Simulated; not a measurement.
# PdGa2Na, PBE: a self-consistent calculation at fixed positions

Program: an electronic-structure code (development build), plane waves with its own PAW datasets. The cell is a known structure type with other elements put in, then strained and with its atoms displaced. It was generated, and needn't be a real material.

## Input

Lengths are in Å, energies in eV and positions fractional. Keys for the starting density, mixing and convergence are left out.

```yaml
crystal:
  lattice:
    - [0.061122, 3.072937, 3.12301]
    - [3.124571, 0.026175, 3.157958]
    - [3.123041, 3.106354, 0.027705]
  atoms:
    - { symbol: Pd, position: [0.005722, 0.994016, 0.00965] }
    - { symbol: Ga, position: [0.236866, 0.255269, 0.24226] }
    - { symbol: Ga, position: [0.751724, 0.754014, 0.745547] }
    - { symbol: Na, position: [0.492804, 0.484113, 0.513668] }
kpoints:
  mp_grid: { grid: [5, 5, 5], shift: [0.5, 0.0, 0.5] }
magnetization:
  spin_polarized: false
scf:
  occupations: { method: fermi_dirac }
  lower_state_search: "off"
hamiltonian:
  pseudopotentials: { kind: paw }
  xc: pbe
basis:
  ecutwfc: 420
```

## Result

- Free energy: -16025.9911 eV per cell, -4006.4978 eV per atom (its zero depends on the PAW datasets)
- Energy extrapolated to zero smearing: -16025.9676 eV per cell
- Valence electrons: 53
- k-points at the start of the run: 63
- Spin: not polarised

Electrons near each atom are the smooth valence density's integral over a sphere (radii in Å: Pd 1.40, Ga 1.40, Na 1.40). The spheres may overlap, only waves up to 11 Å⁻¹ are summed, and the values aren't ionic charges.

| Atom | Electrons |
|---|---|
| Pd 1 | 17.41 |
| Ga 2 | 12.13 |
| Ga 3 | 12.13 |
| Na 4 | 8.71 |

Long-wave Fourier components of the smooth valence density, as its integral over the cell times exp(-iG·r), in electrons:

| h k l | d, Å | Re | Im |
|---|---|---|---|
| 1 1 1 | 3.622 | 5.05 | -1.26 |
| 0 1 0 | 3.581 | 6.01 | -0.21 |
| 0 0 1 | 3.580 | 6.27 | -0.18 |
| 1 0 0 | 3.528 | 6.91 | -0.77 |
| 1 1 0 | 3.126 | 0.17 | 0.88 |
| 0 1 1 | 3.092 | 0.20 | -0.35 |
| 1 0 1 | 3.076 | 0.22 | -2.79 |
| 1 2 1 | 2.221 | 29.0 | 0.95 |
| 1 1 2 | 2.202 | 28.8 | 0.08 |
| 0 1 -1 | 2.196 | 28.7 | 0.86 |
| 2 1 1 | 2.190 | 28.6 | 0.98 |
| 1 0 -1 | 2.177 | 28.6 | 0.90 |
| 1 -1 0 | 2.160 | 28.4 | 0.05 |
| 2 2 1 | 1.893 | 2.98 | -1.35 |

This state isn't known to be the ground state.
